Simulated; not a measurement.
# Na6O5Pb, r2SCAN: a self-consistent calculation at fixed positions

Program: an electronic-structure code (development build), plane waves with its own PAW datasets. The cell is strained, with displaced atoms. It was generated, and needn't be a real material.

## Input

Lengths are in Å, energies in eV and positions fractional. Keys for the starting density, mixing and convergence are left out.

```yaml
crystal:
  lattice:
    - [-0.004183, 3.8e-05, 5.606313]
    - [3.951777, -3.932622, 2.800223]
    - [3.944789, 3.921452, -2.806037]
  atoms:
    - { symbol: Na, position: [0.335666, 0.902523, 0.622858] }
    - { symbol: Na, position: [0.311451, 0.384767, 0.029144] }
    - { symbol: Na, position: [0.754304, 0.028423, 0.447143] }
    - { symbol: Na, position: [0.70183, 0.591418, 0.982597] }
    - { symbol: O, position: [0.990846, 0.292661, 0.24025] }
    - { symbol: O, position: [0.254588, 0.731778, 0.293442] }
    - { symbol: O, position: [0.994224, 0.771395, 0.71271] }
    - { symbol: O, position: [0.750658, 0.217408, 0.738424] }
    - { symbol: O, position: [0.422192, 0.022892, 0.007394] }
    - { symbol: Na, position: [0.748182, 0.537288, 0.514763] }
    - { symbol: Na, position: [0.262785, 0.48442, 0.473884] }
    - { symbol: Pb, position: [0.130641, 0.978882, 0.019927] }
kpoints:
  mp_grid: { grid: [4, 3, 3], shift: [0.5, 0.0, 0.0] }
magnetization:
  spin_polarized: false
scf:
  occupations: { method: fermi_dirac }
  lower_state_search: "off"
hamiltonian:
  pseudopotentials: { kind: paw }
  xc: r2scan
basis:
  ecutwfc: 500
```

## Result

- Free energy: -23695.2641 eV per cell, -1974.6053 eV per atom (its zero depends on the PAW datasets)
- Energy extrapolated to zero smearing: -23695.2635 eV per cell
- Valence electrons: 98
- k-points at the start of the run: 18
- Spin: not polarised

Electrons near each atom are the smooth valence density's integral over a sphere (radii in Å: Na 1.40, O 0.95, Pb 1.40). The spheres may overlap, only waves up to 11 Å⁻¹ are summed, and the values aren't ionic charges.

| Atom | Electrons |
|---|---|
| Na 1 | 8.53 |
| Na 2 | 8.46 |
| Na 3 | 8.79 |
| Na 4 | 8.40 |
| O 5 | 5.61 |
| O 6 | 5.67 |
| O 7 | 5.65 |
| O 8 | 5.65 |
| O 9 | 5.85 |
| Na 10 | 8.45 |
| Na 11 | 8.66 |
| Pb 12 | 12.62 |

Long-wave Fourier components of the smooth valence density, as the integral over the cell of the density times exp(-iG·r), in electrons:

| h k l | d, Å | Re | Im |
|---|---|---|---|
| 0 1 0 | 5.577 | 2.52 | 4.03 |
| 0 0 1 | 5.561 | 0.52 | 0.21 |
| 1 0 -1 | 4.575 | 8.12 | -8.10 |
| 1 1 0 | 4.568 | 8.79 | -6.63 |
| 1 0 0 | 4.563 | 3.55 | -8.16 |
| 1 1 -1 | 4.563 | -3.44 | -13.1 |
| 0 1 1 | 3.948 | 1.18 | -0.65 |
| 0 1 -1 | 3.927 | 10.6 | -10.7 |
| 1 -1 -1 | 2.990 | 0.84 | -10.5 |
| 1 2 0 | 2.986 | 15.2 | 0.23 |
| 1 0 -2 | 2.985 | -4.23 | -2.85 |
| 1 -1 0 | 2.982 | -2.59 | -4.65 |
| 1 1 1 | 2.982 | -4.35 | -8.45 |
| 1 2 -1 | 2.980 | -7.93 | -9.74 |

This state isn't known to be the ground state.
